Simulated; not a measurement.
# Sn2ZnNa6, PBE: a self-consistent calculation at fixed positions

Program: an electronic-structure code (development build), plane waves with its own PAW datasets. The cell is strained, with displaced atoms. It was generated, and needn't be a real material.

## Input

Lengths are in Å, energies in eV and positions fractional. Keys for the starting density, mixing and convergence are left out.

```yaml
crystal:
  lattice:
    - [-0.028302, 5.580398, 0.042433]
    - [5.228793, -2.816253, -0.073971]
    - [1.450105, -0.078272, -9.423832]
  atoms:
    - { symbol: Sn, position: [0.145836, 0.298172, 0.746251] }
    - { symbol: Sn, position: [0.855047, 0.718956, 0.246007] }
    - { symbol: Zn, position: [0.993249, 0.006693, 0.998901] }
    - { symbol: Na, position: [0.460381, 0.925839, 0.724226] }
    - { symbol: Na, position: [0.538952, 0.069063, 0.269264] }
    - { symbol: Na, position: [0.283992, 0.574343, 0.082595] }
    - { symbol: Na, position: [0.6992, 0.410097, 0.928584] }
    - { symbol: Na, position: [0.167517, 0.333279, 0.413333] }
    - { symbol: Na, position: [0.807704, 0.654998, 0.583806] }
kpoints:
  mp_grid: { grid: [4, 4, 2], shift: [0.5, 0.5, 0.5] }
magnetization:
  spin_polarized: false
scf:
  occupations: { method: fermi_dirac }
  lower_state_search: "off"
hamiltonian:
  pseudopotentials: { kind: paw }
  xc: pbe
basis:
  ecutwfc: 420
```

## Result

- Free energy: -24287.4535 eV per cell, -2698.6059 eV per atom (its zero depends on the PAW datasets)
- Energy extrapolated to zero smearing: -24287.4382 eV per cell
- Valence electrons: 94
- k-points at the start of the run: 16
- Spin: not polarised

Electrons near each atom are the smooth valence density's integral over a sphere (radii in Å: Sn 1.40, Zn 1.40, Na 1.40). The spheres may overlap, only waves up to 11 Å⁻¹ are summed, and the values aren't ionic charges.

| Atom | Electrons |
|---|---|
| Sn 1 | 12.23 |
| Sn 2 | 12.25 |
| Zn 3 | 11.14 |
| Na 4 | 8.22 |
| Na 5 | 8.23 |
| Na 6 | 8.25 |
| Na 7 | 8.24 |
| Na 8 | 8.21 |
| Na 9 | 8.21 |

Long-wave Fourier components of the smooth valence density, as its integral over the cell times exp(-iG·r), in electrons:

| h k l | d, Å | Re | Im |
|---|---|---|---|
| 0 0 1 | 9.408 | 9.53 | -0.62 |
| 0 1 0 | 5.146 | -3.11 | -0.87 |
| 1 -1 0 | 4.921 | 13.6 | 2.12 |
| 1 0 0 | 4.890 | 11.6 | 0.66 |
| 0 1 1 | 4.858 | 15.5 | -1.42 |
| 0 0 2 | 4.704 | -10.7 | -2.02 |
| 1 -1 -1 | 4.532 | 8.49 | 0.24 |
| 1 0 1 | 4.457 | 9.92 | -0.28 |
| 0 1 -1 | 4.235 | -7.54 | 0.20 |
| 1 0 -1 | 4.230 | -3.68 | 1.20 |
| 1 -1 1 | 4.207 | -4.56 | -0.48 |
| 0 1 2 | 3.791 | 9.25 | -0.50 |
| 1 -1 -2 | 3.566 | 11.1 | -0.72 |
| 1 0 2 | 3.503 | 10.7 | 2.09 |

This state isn't known to be the ground state.
